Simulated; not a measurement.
# CsRbSm2Mn2S6, r2SCAN: a self-consistent calculation at fixed positions

Program: an electronic-structure code (development build), plane waves with its own PAW datasets. The cell is a crystal's, with a point defect. It was generated, and needn't be a real material.

## Input

Lengths are in Å, energies in eV and positions fractional. Keys for the starting density, mixing and convergence are left out.

```yaml
crystal:
  lattice:
    - [4.165707, -0.015478, 0.007531]
    - [2.11139, -7.693863, -0.034828]
    - [-0.019833, -0.055125, -10.953964]
  atoms:
    - { symbol: Cs, position: [0.765517, 0.510038, 0.756042] }
    - { symbol: Rb, position: [0.226167, 0.501459, 0.248282] }
    - { symbol: Sm, position: [0.020624, 0.003025, 0.000897] }
    - { symbol: Sm, position: [0.97866, 0.008885, 0.487536] }
    - { symbol: Mn, position: [0.440662, 0.108765, 0.747867] }
    - { symbol: Mn, position: [0.568775, 0.921423, 0.24768] }
    - { symbol: S, position: [0.35106, 0.240994, 0.929886] }
    - { symbol: S, position: [0.628448, 0.744659, 0.439627] }
    - { symbol: S, position: [0.628041, 0.766956, 0.058893] }
    - { symbol: S, position: [0.458554, 0.211841, 0.564993] }
    - { symbol: S, position: [0.102235, 0.90236, 0.75381] }
    - { symbol: S, position: [0.954683, 0.125921, 0.25215] }
kpoints:
  mp_grid: { grid: [5, 3, 2], shift: [0.5, 0.5, 0.5] }
magnetization:
  spin_polarized: false
scf:
  occupations: { method: fermi_dirac }
  lower_state_search: standard
hamiltonian:
  pseudopotentials: { kind: paw }
  xc: r2scan
total_charge: 1
basis:
  ecutwfc: 500
```

## Result

- Free energy: -38732.4495 eV per cell, -3227.7041 eV per atom (its zero depends on the PAW datasets)
- Energy extrapolated to zero smearing: -38732.2264 eV per cell
- Valence electrons: 115
- k-points at the start of the run: 15
- Spin: not polarised

Electrons near each atom are the smooth valence density's integral over a sphere (radii in Å: Cs 1.40, Rb 1.40, Sm 1.40, Mn 1.40, S 1.32). The spheres may overlap, only waves up to 11 Å⁻¹ are summed, and the values aren't ionic charges.

| Atom | Electrons |
|---|---|
| Cs 1 | 6.67 |
| Rb 2 | 7.43 |
| Sm 3 | 13.58 |
| Sm 4 | 13.64 |
| Mn 5 | 14.43 |
| Mn 6 | 14.06 |
| S 7 | 5.35 |
| S 8 | 5.20 |
| S 9 | 5.28 |
| S 10 | 5.47 |
| S 11 | 5.21 |
| S 12 | 5.26 |

Long-wave Fourier components of the smooth valence density, as its integral over the cell times exp(-iG·r), in electrons:

| h k l | d, Å | Re | Im |
|---|---|---|---|
| 0 0 1 | 10.954 | 0.46 | -0.95 |
| 0 1 0 | 7.686 | 46.4 | -3.25 |
| 0 1 1 | 6.321 | 15.5 | -0.25 |
| 0 1 -1 | 6.262 | -16.2 | 1.68 |
| 0 0 2 | 5.477 | -9.99 | 2.10 |
| 0 1 2 | 4.482 | 8.60 | 2.14 |
| 0 1 -2 | 4.439 | 8.10 | 1.87 |
| 1 1 0 | 4.028 | -6.96 | 1.44 |
| 1 0 0 | 4.013 | -3.80 | 0.10 |
| 0 2 0 | 3.843 | 26.7 | -5.79 |
| 1 1 -1 | 3.782 | -1.39 | -3.47 |
| 1 1 1 | 3.780 | -1.73 | -3.21 |
| 1 0 -1 | 3.776 | -5.01 | -1.81 |
| 1 0 1 | 3.761 | 7.66 | -6.96 |

This state isn't known to be the ground state.
